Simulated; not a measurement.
# Y2, PBEsol: a self-consistent calculation at fixed positions

Program: an electronic-structure code (development build), plane waves with its own PAW datasets. The cell matches entry 1531279 of the Crystallography Open Database, at 1.008 times its volume per atom.

## Input

Lengths are in Å, energies in eV and positions fractional. Keys for the starting density, mixing and convergence are left out.

```yaml
crystal:
  lattice:
    - [3.6731607, 0.0, 0.0]
    - [-1.83658035, 3.18105283, 0.0]
    - [0.0, 0.0, 5.83067007]
  atoms:
    - { symbol: "Y", position: [0.3333, 0.6667, 0.25] }
    - { symbol: "Y", position: [0.6666, 0.3333, 0.75] }
kpoints:
  mp_grid: { grid: [6, 6, 3], shift: [0.0, 0.0, 0.5] }
magnetization:
  spin_polarized: false
scf:
  occupations: { method: cold, width: 0.1024 }
  lower_state_search: "off"
hamiltonian:
  pseudopotentials: { kind: paw }
  xc: pbesol
basis:
  ecutwfc: 420
```

## Result

- Free energy: -7590.0975 eV per cell, -3795.0488 eV per atom (its zero depends on the PAW datasets)
- Energy extrapolated to zero smearing: -7590.0948 eV per cell
- Valence electrons: 22
- k-points at the start of the run: 26
- Spin: not polarised

Electrons near each atom are the smooth valence density's integral over a sphere (radii in Å: Y 1.40). The spheres may overlap, only waves up to 11 Å⁻¹ are summed, and the values aren't ionic charges.

| Atom | Electrons |
|---|---|
| Y 1 | 8.81 |
| Y 2 | 8.81 |

Long-wave Fourier components of the smooth valence density, as its integral over the cell times exp(-iG·r), in electrons:

| h k l | d, Å | Re | Im |
|---|---|---|---|
| 0 1 0 | 3.181 | -5.51 | 0.00 |
| 1 0 0 | 3.181 | -5.52 | 0.00 |
| 1 -1 0 | 3.181 | -5.52 | 0.00 |
| 0 0 2 | 2.915 | -9.95 | 0.00 |
| 0 1 1 | 2.792 | 8.24 | 0.00 |
| 0 1 -1 | 2.792 | -8.24 | 0.00 |
| 1 0 1 | 2.792 | -8.23 | 0.00 |
| 1 0 -1 | 2.792 | 8.23 | 0.00 |
| 1 -1 1 | 2.792 | 8.23 | 0.00 |
| 1 -1 -1 | 2.792 | -8.23 | 0.00 |
| 0 1 2 | 2.149 | 3.37 | 0.00 |
| 0 1 -2 | 2.149 | 3.37 | 0.00 |
| 1 0 2 | 2.149 | 3.37 | 0.00 |
| 1 0 -2 | 2.149 | 3.37 | 0.00 |

This state isn't known to be the ground state.
